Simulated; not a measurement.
# Tl, r2SCAN: a self-consistent calculation at fixed positions

Program: an electronic-structure code (development build), plane waves with its own PAW datasets. The cell is a known structure type with other elements put in, then strained and with its atoms displaced. It was generated, and needn't be a real material.

## Input

Lengths are in Å, energies in eV and positions fractional. Keys for the starting density, mixing and convergence are left out.

```yaml
crystal:
  lattice:
    - [-0.014551, 2.331135, 2.378294]
    - [2.332489, 0.009583, 2.35416]
    - [2.331496, 2.306008, 0.010576]
  atoms:
    - { symbol: Tl, position: [0.011694, 0.011847, 0.987729] }
kpoints:
  mp_grid: { grid: [7, 7, 7], shift: [0.5, 0.5, 0.0] }
magnetization:
  spin_polarized: false
scf:
  occupations: { method: fermi_dirac }
  lower_state_search: "off"
hamiltonian:
  pseudopotentials: { kind: paw }
  xc: r2scan
basis:
  ecutwfc: 500
```

## Result

- Free energy: -11458.4834 eV per cell, -11458.4834 eV per atom (its zero depends on the PAW datasets)
- Energy extrapolated to zero smearing: -11458.4745 eV per cell
- Valence electrons: 13
- k-points at the start of the run: 172
- Spin: not polarised

Electrons near each atom are the smooth valence density's integral over a sphere (radii in Å: Tl 1.40). The spheres may overlap, only waves up to 11 Å⁻¹ are summed, and the values aren't ionic charges.

| Atom | Electrons |
|---|---|
| Tl 1 | 11.33 |

Long-wave Fourier components of the smooth valence density, as its integral over the cell times exp(-iG·r), in electrons:

| h k l | d, Å | Re | Im |
|---|---|---|---|
| 1 0 0 | 2.724 | 6.17 | -0.45 |
| 1 1 1 | 2.701 | 6.11 | -0.43 |
| 0 1 0 | 2.687 | 6.06 | -0.45 |
| 0 0 1 | 2.685 | 6.05 | 0.47 |
| 1 1 0 | 2.361 | 5.00 | -0.74 |
| 0 1 1 | 2.339 | 4.99 | 0.01 |
| 1 0 1 | 2.314 | 4.90 | 0.02 |
| 1 0 -1 | 1.666 | 2.53 | -0.38 |
| 2 1 1 | 1.665 | 2.53 | -0.37 |
| 1 2 1 | 1.657 | 2.49 | -0.36 |
| 1 -1 0 | 1.650 | 2.49 | 0.00 |
| 0 1 -1 | 1.640 | 2.43 | -0.37 |
| 1 1 2 | 1.639 | 2.45 | 0.02 |
| 2 1 0 | 1.429 | 1.61 | -0.36 |

This state isn't known to be the ground state.
